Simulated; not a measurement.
# LuAu2In, a composed functional: a self-consistent calculation at fixed positions

Program: an electronic-structure code (development build), plane waves with its own PAW datasets. The cell is a known structure type with other elements put in, then strained and with its atoms displaced. It was generated, and needn't be a real material.

## Input

Lengths are in Å, energies in eV and positions fractional. Keys for the starting density, mixing and convergence are left out.

```yaml
crystal:
  lattice:
    - [0.022601, 3.403277, 3.457642]
    - [3.379156, 0.046893, 3.433351]
    - [3.413647, 3.413477, 0.012402]
  atoms:
    - { symbol: Lu, position: [0.531969, 0.452182, 0.486672] }
    - { symbol: Au, position: [0.252948, 0.275338, 0.263534] }
    - { symbol: Au, position: [0.74479, 0.745885, 0.725451] }
    - { symbol: In, position: [0.99387, 0.016191, 0.980845] }
kpoints:
  mp_grid: { grid: [3, 3, 3], shift: [0, 0, 0] }
magnetization:
  spin_polarized: false
scf:
  occupations: { method: fermi_dirac }
hamiltonian:
  pseudopotentials: { kind: paw }
  xc: { preset: r2scan0, exx: 0.14 }
basis:
  ecutwfc: 500
```

## Result

The hybrid ran on the mesh above. Its free energy and density were then corrected to a 5×5×5 mesh, by adding the change that an r2SCAN run showed between the two meshes.

- Free energy: -46679.0227 eV per cell, -11669.7557 eV per atom (its zero depends on the PAW datasets)
- Valence electrons: 76
- k-points at the start of the run: 14
- Spin: not polarised

Electrons near each atom are the smooth valence density's integral over a sphere (radii in Å: Lu 1.40, Au 1.40, In 1.40). The spheres may overlap, only waves up to 11 Å⁻¹ are summed, and the values aren't ionic charges.

| Atom | Electrons |
|---|---|
| Lu 1 | 22.94 |
| Au 2 | 18.02 |
| Au 3 | 18.00 |
| In 4 | 11.53 |

Long-wave Fourier components of the smooth valence density, as its integral over the cell times exp(-iG·r), in electrons:

| h k l | d, Å | Re | Im |
|---|---|---|---|
| 1 1 1 | 3.961 | -3.35 | -3.24 |
| 0 0 1 | 3.942 | -13.8 | -0.65 |
| 1 0 0 | 3.925 | -10.7 | 4.28 |
| 0 1 0 | 3.888 | -12.1 | -6.56 |
| 1 1 0 | 3.439 | 0.82 | 2.88 |
| 0 1 1 | 3.385 | -0.02 | 7.89 |
| 1 0 1 | 3.384 | 0.81 | -1.91 |
| 2 1 1 | 2.425 | 38.9 | -0.01 |
| 1 0 -1 | 2.417 | 38.8 | -5.16 |
| 1 1 2 | 2.414 | 37.6 | 5.11 |
| 1 2 1 | 2.408 | 36.5 | 4.96 |
| 0 1 -1 | 2.399 | 38.6 | -0.02 |
| 1 -1 0 | 2.373 | 36.8 | -4.84 |
| 2 2 1 | 2.075 | -12.7 | -3.22 |

This state isn't known to be the ground state.
